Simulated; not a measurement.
# KYbSe2, a composed functional: a self-consistent calculation at fixed positions

Program: an electronic-structure code (development build), plane waves with its own PAW datasets. The cell is a slab in vacuum. It was generated, and needn't be a real material.

## Input

Lengths are in Å, energies in eV and positions fractional. Keys for the starting density, mixing and convergence are left out.

```yaml
crystal:
  lattice:
    - [4.117602, 0.0, 0.0]
    - [2.038942, 3.581253, 0.0]
    - [0.0, 0.0, 22.93256739]
  atoms:
    - { symbol: K, position: [0.250731, 0.341115, 0.52853035] }
    - { symbol: Yb, position: [0.983888, 0.984629, 0.37065192] }
    - { symbol: Se, position: [0.902861, 0.047479, 0.62934809] }
    - { symbol: Se, position: [0.594586, 0.645973, 0.43810642] }
kpoints:
  mp_grid: { grid: [5, 5, 1], shift: [0.0, 0.5, 0.0] }
magnetization:
  spin_polarized: false
scf:
  occupations: { method: gaussian, width: 0.1884 }
  lower_state_search: standard
hamiltonian:
  pseudopotentials: { kind: paw }
  xc: { exchange: r2scan, correlation: pbesol }
efield:
  axis: 3
  dipole_correction: true
basis:
  ecutwfc: 500
```

## Result

- Free energy: -26333.6449 eV per cell, -6583.4112 eV per atom (its zero depends on the PAW datasets)
- Energy extrapolated to zero smearing: -26333.5968 eV per cell
- Valence electrons: 65
- k-points at the start of the run: 13
- Spin: not polarised

Electrons near each atom are the smooth valence density's integral over a sphere (radii in Å: K 1.40, Yb 1.40, Se 1.40). The spheres may overlap, only waves up to 11 Å⁻¹ are summed, and the values aren't ionic charges.

| Atom | Electrons |
|---|---|
| K 1 | 7.89 |
| Yb 2 | 22.02 |
| Se 3 | 14.61 |
| Se 4 | 15.19 |

Long-wave Fourier components of the smooth valence density, as the integral over the cell of the density times exp(-iG·r), in electrons:

| h k l | d, Å | Re | Im |
|---|---|---|---|
| 0 0 1 | 22.933 | -50.7 | -10.1 |
| 0 0 2 | 11.466 | 16.9 | 15.5 |
| 0 0 3 | 7.644 | 15.5 | -14.5 |
| 0 0 4 | 5.733 | -29.3 | 8.90 |
| 0 0 5 | 4.587 | 21.0 | -2.15 |
| 0 0 6 | 3.822 | -1.08 | -2.55 |
| 0 1 0 | 3.581 | 18.9 | 2.99 |
| 1 0 0 | 3.578 | 17.6 | 9.75 |
| 1 1 0 | 3.561 | 24.9 | -1.77 |
| 0 1 1 | 3.538 | -1.93 | -5.25 |
| 0 1 -1 | 3.538 | -18.6 | -0.52 |
| 1 0 1 | 3.535 | -9.74 | -8.55 |
| 1 0 -1 | 3.535 | -9.65 | -4.59 |
| 1 1 1 | 3.519 | -21.1 | -2.48 |

This state isn't known to be the ground state.
